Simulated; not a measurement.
# C2Cl2O4Pb2, PBE: a self-consistent calculation at fixed positions

Program: an electronic-structure code (development build), plane waves with its own PAW datasets. The cell is strained, with displaced atoms. It was generated, and needn't be a real material.

## Input

Lengths are in Å, energies in eV and positions fractional. Keys for the starting density, mixing and convergence are left out.

```yaml
crystal:
  lattice:
    - [3.017207, 3.057595, 0.016818]
    - [2.956713, -2.996383, -0.008164]
    - [0.850189, -0.031067, -9.642445]
  atoms:
    - { symbol: C, position: [0.646239, 0.356198, 0.498778] }
    - { symbol: C, position: [0.336129, 0.632262, 0.512597] }
    - { symbol: Cl, position: [0.285233, 0.278401, 0.899546] }
    - { symbol: Cl, position: [0.699487, 0.708358, 0.123737] }
    - { symbol: O, position: [0.780972, 0.300731, 0.613547] }
    - { symbol: O, position: [0.678913, 0.225635, 0.393825] }
    - { symbol: O, position: [0.215786, 0.626028, 0.400377] }
    - { symbol: O, position: [0.308103, 0.797734, 0.607888] }
    - { symbol: Pb, position: [0.768735, 0.790749, 0.778429] }
    - { symbol: Pb, position: [0.229061, 0.239866, 0.2128] }
kpoints:
  mp_grid: { grid: [4, 4, 2], shift: [0.0, 0.5, 0.5] }
magnetization:
  spin_polarized: false
scf:
  occupations: { method: fermi_dirac }
  lower_state_search: "off"
hamiltonian:
  pseudopotentials: { kind: paw }
  xc: pbe
basis:
  ecutwfc: 420
```

## Result

- Free energy: -28744.5001 eV per cell, -2874.4500 eV per atom (its zero depends on the PAW datasets)
- Energy extrapolated to zero smearing: -28744.5001 eV per cell
- Valence electrons: 74
- k-points at the start of the run: 16
- Spin: not polarised

Electrons near each atom are the smooth valence density's integral over a sphere (radii in Å: C 1.06, Cl 1.28, O 0.95, Pb 1.40). The spheres may overlap, only waves up to 11 Å⁻¹ are summed, and the values aren't ionic charges.

| Atom | Electrons |
|---|---|
| C 1 | 5.58 |
| C 2 | 5.80 |
| Cl 3 | 6.18 |
| Cl 4 | 6.18 |
| O 5 | 5.90 |
| O 6 | 6.04 |
| O 7 | 5.99 |
| O 8 | 6.04 |
| Pb 9 | 11.68 |
| Pb 10 | 11.71 |

Long-wave Fourier components of the smooth valence density, as its integral over the cell times exp(-iG·r), in electrons:

| h k l | d, Å | Re | Im |
|---|---|---|---|
| 0 0 1 | 9.643 | -10.5 | 0.12 |
| 0 0 2 | 4.822 | -6.43 | -1.95 |
| 1 0 0 | 4.288 | -5.46 | -0.42 |
| 0 1 0 | 4.200 | -5.72 | -1.96 |
| 1 0 1 | 4.003 | -9.24 | -0.09 |
| 0 1 1 | 3.948 | -8.03 | 3.44 |
| 1 0 -1 | 3.839 | 15.1 | -0.92 |
| 0 1 -1 | 3.760 | 17.2 | -3.38 |
| 1 0 2 | 3.298 | -3.91 | -2.18 |
| 0 1 2 | 3.277 | -3.67 | -2.38 |
| 0 0 3 | 3.215 | -9.39 | 0.01 |
| 1 0 -2 | 3.118 | -5.87 | -2.38 |
| 0 1 -2 | 3.067 | -8.34 | 0.27 |
| 1 -1 0 | 3.026 | 4.25 | 2.38 |

This state isn't known to be the ground state.
